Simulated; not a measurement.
# BH2Cl, revPBE: a self-consistent calculation at fixed positions

Program: an electronic-structure code (development build), plane waves with its own PAW datasets. The system is an isolated atom, molecule or cluster in a periodic box.

## Input

Lengths are in Å, energies in eV and positions fractional. Keys for the starting density, mixing and convergence are left out.

```yaml
crystal:
  lattice:
    - [12.337106, 0.0, 0.0]
    - [0.0, 13.137344, 0.0]
    - [0.0, 0.0, 12.789235]
  atoms:
    - { symbol: B, position: [0.474890862, 0.493963198, 0.505162569] }
    - { symbol: H, position: [0.440083586, 0.51486029, 0.424525627] }
    - { symbol: Cl, position: [0.559916414, 0.586723333, 0.575474373] }
    - { symbol: H, position: [0.460518165, 0.413276667, 0.540759361] }
kpoints:
  mp_grid: { grid: [1, 1, 1], shift: [0.0, 0.0, 0.0] }
magnetization:
  spin_polarized: false
scf:
  occupations: { method: gaussian, width: 0.0277 }
  lower_state_search: "off"
hamiltonian:
  pseudopotentials: { kind: paw }
  xc: revpbe
basis:
  ecutwfc: 420
```

## Result

- Free energy: -1271.7983 eV per cell, -317.9496 eV per atom (its zero depends on the PAW datasets)
- Energy extrapolated to zero smearing: -1271.7983 eV per cell
- Valence electrons: 12
- k-points at the start of the run: 1
- Spin: not polarised

Electrons near each atom are the smooth valence density's integral over a sphere (radii in Å: B 1.15, H 0.66, Cl 1.28). The spheres may overlap, only waves up to 11 Å⁻¹ are summed, and the values aren't ionic charges.

| Atom | Electrons |
|---|---|
| B 1 | 3.16 |
| H 2 | 0.83 |
| Cl 3 | 6.26 |
| H 4 | 0.82 |

Long-wave Fourier components of the smooth valence density, as its integral over the cell times exp(-iG·r), in electrons:

| h k l | d, Å | Re | Im |
|---|---|---|---|
| 0 1 0 | 13.137 | -10.4 | 3.02 |
| 0 0 1 | 12.789 | -10.6 | 3.00 |
| 1 0 0 | 12.337 | -10.9 | 1.47 |
| 0 1 1 | 9.164 | 7.90 | -4.95 |
| 0 1 -1 | 9.164 | 10.6 | -0.10 |
| 1 1 0 | 8.993 | 8.13 | -3.76 |
| 1 -1 0 | 8.993 | 10.8 | 1.56 |
| 1 0 1 | 8.879 | 8.49 | -3.87 |
| 1 0 -1 | 8.879 | 10.9 | 1.50 |
| 1 1 1 | 7.356 | -5.04 | 4.69 |
| 1 1 -1 | 7.356 | -9.49 | 1.50 |
| 1 -1 1 | 7.356 | -9.81 | 1.40 |
| 1 -1 -1 | 7.356 | -9.43 | -4.10 |
| 0 2 0 | 6.569 | 6.55 | -4.55 |

This state isn't known to be the ground state.
